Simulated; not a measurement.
# Pt8As2Li2, PBE: a self-consistent calculation at fixed positions

Program: an electronic-structure code (development build), plane waves with its own PAW datasets. The cell is a known structure type with other elements put in, at an estimated volume. It was generated, and needn't be a real material.

## Input

Lengths are in Å, energies in eV and positions fractional. Keys for the starting density, mixing and convergence are left out.

```yaml
crystal:
  lattice:
    - [8.740776, 0.0, 4.638666]
    - [0.0, 3.324745, 0.0]
    - [-2.842576, 0.0, 4.638666]
  atoms:
    - { symbol: Pt, position: [0.11787, 0.985, 0.3111] }
    - { symbol: Pt, position: [0.38213, 0.485, 0.1889] }
    - { symbol: Pt, position: [0.88213, 0.015, 0.6889] }
    - { symbol: Pt, position: [0.61787, 0.515, 0.8111] }
    - { symbol: As, position: [0.0, 0.0, 0.0] }
    - { symbol: As, position: [0.5, 0.5, 0.5] }
    - { symbol: Pt, position: [0.13962, 0.33611, 0.83702] }
    - { symbol: Pt, position: [0.36038, 0.83611, 0.66298] }
    - { symbol: Pt, position: [0.86038, 0.66389, 0.16298] }
    - { symbol: Pt, position: [0.63962, 0.16389, 0.33702] }
    - { symbol: Li, position: [0.0, 0.5, 0.5] }
    - { symbol: Li, position: [0.5, 0.0, 0.0] }
kpoints:
  mp_grid: { grid: [2, 5, 4], shift: [0.0, 0.0, 0.0] }
magnetization:
  spin_polarized: false
scf:
  occupations: { method: methfessel_paxton, width: 0.2082 }
  lower_state_search: "off"
hamiltonian:
  pseudopotentials: { kind: paw }
  xc: pbe
basis:
  ecutwfc: 420
```

## Result

- Free energy: -110292.0887 eV per cell, -9191.0074 eV per atom (its zero depends on the PAW datasets)
- Energy extrapolated to zero smearing: -110292.0837 eV per cell
- Valence electrons: 180
- k-points at the start of the run: 18
- Spin: not polarised

Electrons near each atom are the smooth valence density's integral over a sphere (radii in Å: Pt 1.40, As 1.40, Li 1.40). The spheres may overlap, only waves up to 11 Å⁻¹ are summed, and the values aren't ionic charges.

| Atom | Electrons |
|---|---|
| Pt 1 | 17.40 |
| Pt 2 | 17.40 |
| Pt 3 | 17.40 |
| Pt 4 | 17.40 |
| As 5 | 17.55 |
| As 6 | 17.55 |
| Pt 7 | 17.38 |
| Pt 8 | 17.38 |
| Pt 9 | 17.38 |
| Pt 10 | 17.38 |
| Li 11 | 4.47 |
| Li 12 | 4.47 |

Long-wave Fourier components of the smooth valence density, as its integral over the cell times exp(-iG·r), in electrons:

| h k l | d, Å | Re | Im |
|---|---|---|---|
| 2 0 0 | 4.938 | 24.8 | 0.00 |
| 1 0 -1 | 4.888 | 21.8 | 0.00 |
| 1 0 1 | 4.639 | 24.8 | 0.00 |
| 1 1 0 | 3.151 | 35.2 | 0.00 |
| 1 -1 0 | 3.151 | 35.2 | 0.00 |
| 3 0 -1 | 2.896 | 19.5 | 0.00 |
| 0 1 1 | 2.835 | -3.02 | 0.00 |
| 0 1 -1 | 2.835 | -3.02 | 0.00 |
| 2 1 0 | 2.758 | -30.2 | 0.00 |
| 2 -1 0 | 2.758 | 30.2 | 0.00 |
| 1 1 -1 | 2.749 | -36.0 | 0.00 |
| 1 -1 -1 | 2.749 | 36.0 | 0.00 |
| 3 0 1 | 2.741 | -6.94 | 0.00 |
| 0 0 2 | 2.715 | -24.2 | 0.00 |

This state isn't known to be the ground state.
